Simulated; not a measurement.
# CuBr2HgF2, RPBE +U: a self-consistent calculation at fixed positions

Program: an electronic-structure code (development build), plane waves with its own PAW datasets. The cell is a stack of two films. It was generated, and needn't be a real material.

## Input

Lengths are in Å, energies in eV and positions fractional. Keys for the starting density, mixing and convergence are left out.

```yaml
crystal:
  lattice:
    - [4.929784, 0.111938, 0.141962]
    - [-0.756508, 3.40462, 0.056363]
    - [0.230322, 0.187681, 8.064799]
  atoms:
    - { symbol: Cu, position: [0.199644, 0.893069, 0.258796] }
    - { symbol: Br, position: [0.973738, 0.239249, 0.126882] }
    - { symbol: Br, position: [0.43571, 0.48587, 0.377591] }
    - { symbol: Hg, position: [0.30016, 0.97018, 0.882952] }
    - { symbol: F, position: [0.68258, 0.599355, 0.669571] }
    - { symbol: F, position: [0.177082, 0.561613, 0.710723] }
kpoints:
  mp_grid: { grid: [4, 5, 3], shift: [0.5, 0.0, 0.5] }
magnetization:
  spin_polarized: true
scf:
  occupations: { method: fermi_dirac }
hamiltonian:
  pseudopotentials: { kind: paw }
  xc: rpbe
  hubbard:
    projectors: all-electron-ortho-atomic
    sites: [{ species: Cu, l: d, u_eff: 2.14 }]
basis:
  ecutwfc: 420
```

## Result

- Free energy: -27654.1558 eV per cell, -4609.0260 eV per atom (its zero depends on the PAW datasets)
- Energy extrapolated to zero smearing: -27654.1041 eV per cell
- Valence electrons: 67
- k-points at the start of the run: 30
- Spin: collinear
- Total spin moment of the cell: about 0.6 μB

Electrons near each atom are the smooth valence density's integral over a sphere (radii in Å: Cu 1.40, Br 1.40, Hg 1.40, F 0.96). The spheres may overlap, only waves up to 11 Å⁻¹ are summed, and the values aren't ionic charges. The spin moments are the program's own, from other spheres that don't overlap.

| Atom | Electrons | Spin moment, μB |
|---|---|---|
| Cu 1 | 18.94 | 0.10 |
| Br 2 | 6.30 | 0.03 |
| Br 3 | 6.13 | 0.10 |
| Hg 4 | 18.38 | 0.00 |
| F 5 | 6.49 | 0.31 |
| F 6 | 6.61 | 0.04 |

Eigenvalues of the Hubbard occupation matrices (spin up; spin down):

- Cu 1 3d: 0.93 0.98 0.99 0.99 1.00; 0.85 0.98 0.99 0.99 1.00

Long-wave Fourier components of the smooth valence density, as its integral over the cell times exp(-iG·r), in electrons:

| h k l | d, Å | Re | Im |
|---|---|---|---|
| 0 0 1 | 8.049 | 7.47 | -1.74 |
| 1 0 0 | 4.829 | 0.75 | -32.5 |
| 1 0 1 | 4.266 | -3.32 | -17.8 |
| 1 0 -1 | 4.026 | 8.61 | -1.62 |
| 0 0 2 | 4.024 | -23.2 | 8.44 |
| 0 1 0 | 3.418 | 12.1 | 13.9 |
| 0 1 1 | 3.198 | 15.1 | -12.9 |
| 1 0 2 | 3.196 | 11.6 | 5.66 |
| 0 1 -1 | 3.097 | 14.0 | 7.43 |
| 1 -1 0 | 3.091 | -8.02 | -20.1 |
| 1 0 -2 | 2.997 | -22.6 | 22.0 |
| 1 -1 1 | 2.887 | -12.2 | -5.84 |
| 1 -1 -1 | 2.884 | -2.28 | -5.10 |
| 0 0 3 | 2.683 | 4.03 | 15.6 |

This state isn't known to be the ground state.
